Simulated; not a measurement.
# PbF2, a composed functional: a self-consistent calculation at fixed positions

Program: an electronic-structure code (development build), plane waves with its own PAW datasets. The cell matches entry 9015789 of the Crystallography Open Database, at 1.028 times its volume per atom.

## Input

Lengths are in Å, energies in eV and positions fractional. Keys for the starting density, mixing and convergence are left out.

```yaml
crystal:
  lattice:
    - [0.0, 2.99266, 2.99266]
    - [2.99266, 0.0, 2.99266]
    - [2.99266, 2.99266, 0.0]
  atoms:
    - { symbol: Pb, position: [0.0, 0.0, 0.0] }
    - { symbol: F, position: [0.25, 0.25, 0.25] }
    - { symbol: F, position: [0.75, 0.75, 0.75] }
kpoints:
  mp_grid: { grid: [5, 5, 5], shift: [0.0, 0.0, 0.0] }
magnetization:
  spin_polarized: false
scf:
  occupations: { method: fermi_dirac }
  lower_state_search: "off"
hamiltonian:
  pseudopotentials: { kind: paw }
  xc: { exchange: { b88: 0.61, rpw86: 0.39 }, correlation: lyp }
basis:
  ecutwfc: 420
```

## Result

- Free energy: -13578.2536 eV per cell, -4526.0845 eV per atom (its zero depends on the PAW datasets)
- Energy extrapolated to zero smearing: -13578.2536 eV per cell
- Valence electrons: 28
- k-points at the start of the run: 10
- Spin: not polarised

Electrons near each atom are the smooth valence density's integral over a sphere (radii in Å: Pb 1.40, F 0.96). The spheres may overlap, only waves up to 11 Å⁻¹ are summed, and the values aren't ionic charges.

| Atom | Electrons |
|---|---|
| Pb 1 | 11.72 |
| F 2 | 6.67 |
| F 3 | 6.67 |

Long-wave Fourier components of the smooth valence density, as its integral over the cell times exp(-iG·r), in electrons:

| h k l | d, Å | Re | Im |
|---|---|---|---|
| 0 0 1 | 3.456 | 8.46 | 0.00 |
| 0 1 0 | 3.456 | 8.46 | 0.00 |
| 1 0 0 | 3.456 | 8.46 | 0.00 |
| 1 1 1 | 3.456 | 8.46 | 0.00 |
| 0 1 1 | 2.993 | -3.63 | 0.00 |
| 1 0 1 | 2.993 | -3.63 | 0.00 |
| 1 1 0 | 2.993 | -3.63 | 0.00 |
| 1 2 1 | 2.116 | 13.2 | 0.00 |
| 2 1 1 | 2.116 | 13.2 | 0.00 |
| 0 1 -1 | 2.116 | 13.2 | 0.00 |
| 1 0 -1 | 2.116 | 13.2 | 0.00 |
| 1 1 2 | 2.116 | 13.2 | 0.00 |
| 1 -1 0 | 2.116 | 13.2 | 0.00 |
| 1 2 2 | 1.805 | 3.54 | 0.00 |

This state isn't known to be the ground state.
